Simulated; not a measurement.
# Pd2Os4, r2SCAN: a self-consistent calculation at fixed positions

Program: an electronic-structure code (development build), plane waves with its own PAW datasets. The cell is a known structure type with other elements put in, at an estimated volume. It was generated, and needn't be a real material.

## Input

Lengths are in Å, energies in eV and positions fractional. Keys for the starting density, mixing and convergence are left out.

```yaml
crystal:
  lattice:
    - [0.0, 3.36681397, 3.36681397]
    - [3.36681397, 0.0, 3.36681397]
    - [3.36681397, 3.36681397, 0.0]
  atoms:
    - { symbol: Pd, position: [0.0, 0.0, 0.0] }
    - { symbol: Pd, position: [0.25, 0.25, 0.25] }
    - { symbol: Os, position: [0.625, 0.625, 0.625] }
    - { symbol: Os, position: [0.125, 0.625, 0.625] }
    - { symbol: Os, position: [0.625, 0.625, 0.125] }
    - { symbol: Os, position: [0.625, 0.125, 0.625] }
kpoints:
  mp_grid: { grid: [5, 5, 5], shift: [0.0, 0.0, 0.0] }
magnetization:
  spin_polarized: false
scf:
  occupations: { method: gaussian, width: 0.1041 }
  lower_state_search: "off"
hamiltonian:
  pseudopotentials: { kind: paw }
  xc: r2scan
basis:
  ecutwfc: 500
```

## Result

- Free energy: -59553.0297 eV per cell, -9925.5049 eV per atom (its zero depends on the PAW datasets)
- Energy extrapolated to zero smearing: -59553.0039 eV per cell
- Valence electrons: 100
- k-points at the start of the run: 10
- Spin: not polarised

Electrons near each atom are the smooth valence density's integral over a sphere (radii in Å: Pd 1.40, Os 1.40). The spheres may overlap, only waves up to 11 Å⁻¹ are summed, and the values aren't ionic charges.

| Atom | Electrons |
|---|---|
| Pd 1 | 17.68 |
| Pd 2 | 17.68 |
| Os 3 | 16.07 |
| Os 4 | 16.07 |
| Os 5 | 16.07 |
| Os 6 | 16.07 |

Long-wave Fourier components of the smooth valence density, as its integral over the cell times exp(-iG·r), in electrons:

| h k l | d, Å | Re | Im |
|---|---|---|---|
| 0 0 1 | 3.888 | -2.18 | 2.18 |
| 0 1 0 | 3.888 | -2.18 | 2.18 |
| 1 0 0 | 3.888 | -2.18 | 2.18 |
| 1 1 1 | 3.888 | -2.18 | -2.18 |
| 0 1 -1 | 2.381 | 18.7 | 0.00 |
| 1 0 -1 | 2.381 | 18.7 | 0.00 |
| 1 1 2 | 2.381 | 18.7 | 0.00 |
| 1 2 1 | 2.381 | 18.7 | 0.00 |
| 1 -1 0 | 2.381 | 18.7 | 0.00 |
| 2 1 1 | 2.381 | 18.7 | 0.00 |
| 0 1 2 | 2.030 | 15.0 | 15.0 |
| 0 2 1 | 2.030 | 15.0 | 15.0 |
| 1 0 2 | 2.030 | 15.0 | 15.0 |
| 1 1 -1 | 2.030 | 15.0 | -15.0 |

This state isn't known to be the ground state.
